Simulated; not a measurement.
# H6Dy2Cu2, PBE +U: a self-consistent calculation at fixed positions

Program: an electronic-structure code (development build), plane waves with its own PAW datasets. The cell is a known structure type with other elements put in, at an estimated volume. It was generated, and needn't be a real material.

## Input

Lengths are in Å, energies in eV and positions fractional. Keys for the starting density, mixing and convergence are left out.

```yaml
crystal:
  lattice:
    - [3.57990983, 3.57990983, 0.0]
    - [3.57990983, -3.57990983, 0.0]
    - [0.0, 0.0, 3.57990983]
  atoms:
    - { symbol: H, position: [0.25, 0.25, 0.0] }
    - { symbol: H, position: [0.75, 0.75, 0.0] }
    - { symbol: H, position: [0.25, 0.75, 0.0] }
    - { symbol: H, position: [0.75, 0.25, 0.0] }
    - { symbol: H, position: [0.0, 0.0, 0.5] }
    - { symbol: H, position: [0.5, 0.5, 0.5] }
    - { symbol: Dy, position: [0.0, 0.5, 0.5] }
    - { symbol: Dy, position: [0.5, 0.0, 0.5] }
    - { symbol: Cu, position: [0.0, 0.0, 0.0] }
    - { symbol: Cu, position: [0.5, 0.5, 0.0] }
kpoints:
  mp_grid: { grid: [4, 4, 5], shift: [0.0, 0.0, 0.0] }
magnetization:
  spin_polarized: true
scf:
  occupations: { method: cold, width: 0.0194 }
hamiltonian:
  pseudopotentials: { kind: paw }
  xc: pbe
  hubbard:
    projectors: all-electron-ortho-atomic
    sites:
      - { species: Cu, l: d, u_eff: 2.4 }
      - { species: Dy, l: f, u_eff: 2.98 }
basis:
  ecutwfc: 420
```

## Result

- Free energy: -34557.7196 eV per cell, -3455.7720 eV per atom (its zero depends on the PAW datasets)
- Energy extrapolated to zero smearing: -34557.7196 eV per cell
- Valence electrons: 84
- k-points at the start of the run: 42 (the crystal's symmetry wasn't imposed)
- Spin: collinear
- Total spin moment of the cell: about 0.0 μB

Electrons near each atom are the smooth valence density's integral over a sphere (radii in Å: H 0.66, Dy 1.40, Cu 1.40). The spheres may overlap, only waves up to 11 Å⁻¹ are summed, and the values aren't ionic charges. The spin moments are the program's own, from other spheres that don't overlap.

| Atom | Electrons | Spin moment, μB |
|---|---|---|
| H 1 | 0.68 | 0.00 |
| H 2 | 0.68 | 0.00 |
| H 3 | 0.68 | 0.00 |
| H 4 | 0.68 | 0.00 |
| H 5 | 0.68 | 0.00 |
| H 6 | 0.68 | 0.00 |
| Dy 7 | 18.05 | -4.14 |
| Dy 8 | 18.05 | 4.14 |
| Cu 9 | 19.00 | 0.00 |
| Cu 10 | 19.00 | 0.00 |

Long-wave Fourier components of the smooth valence density, as its integral over the cell times exp(-iG·r), in electrons:

| h k l | d, Å | Re | Im |
|---|---|---|---|
| 0 0 1 | 3.580 | 4.42 | 0.00 |
| 1 1 0 | 3.580 | 4.43 | 0.00 |
| 1 -1 0 | 3.580 | 4.43 | 0.00 |
| 0 2 0 | 2.531 | 47.8 | 0.00 |
| 1 1 1 | 2.531 | 47.9 | 0.00 |
| 1 1 -1 | 2.531 | 47.9 | 0.00 |
| 1 -1 1 | 2.531 | 47.9 | 0.00 |
| 1 -1 -1 | 2.531 | 47.9 | 0.00 |
| 2 0 0 | 2.531 | 47.8 | 0.00 |
| 0 2 1 | 2.067 | 2.28 | 0.00 |
| 0 2 -1 | 2.067 | 2.28 | 0.00 |
| 2 0 1 | 2.067 | 2.26 | 0.00 |
| 2 0 -1 | 2.067 | 2.26 | 0.00 |
| 0 0 2 | 1.790 | 37.9 | 0.00 |

This state isn't known to be the ground state. An open f shell has many self-consistent states, and a run often ends in a higher one.
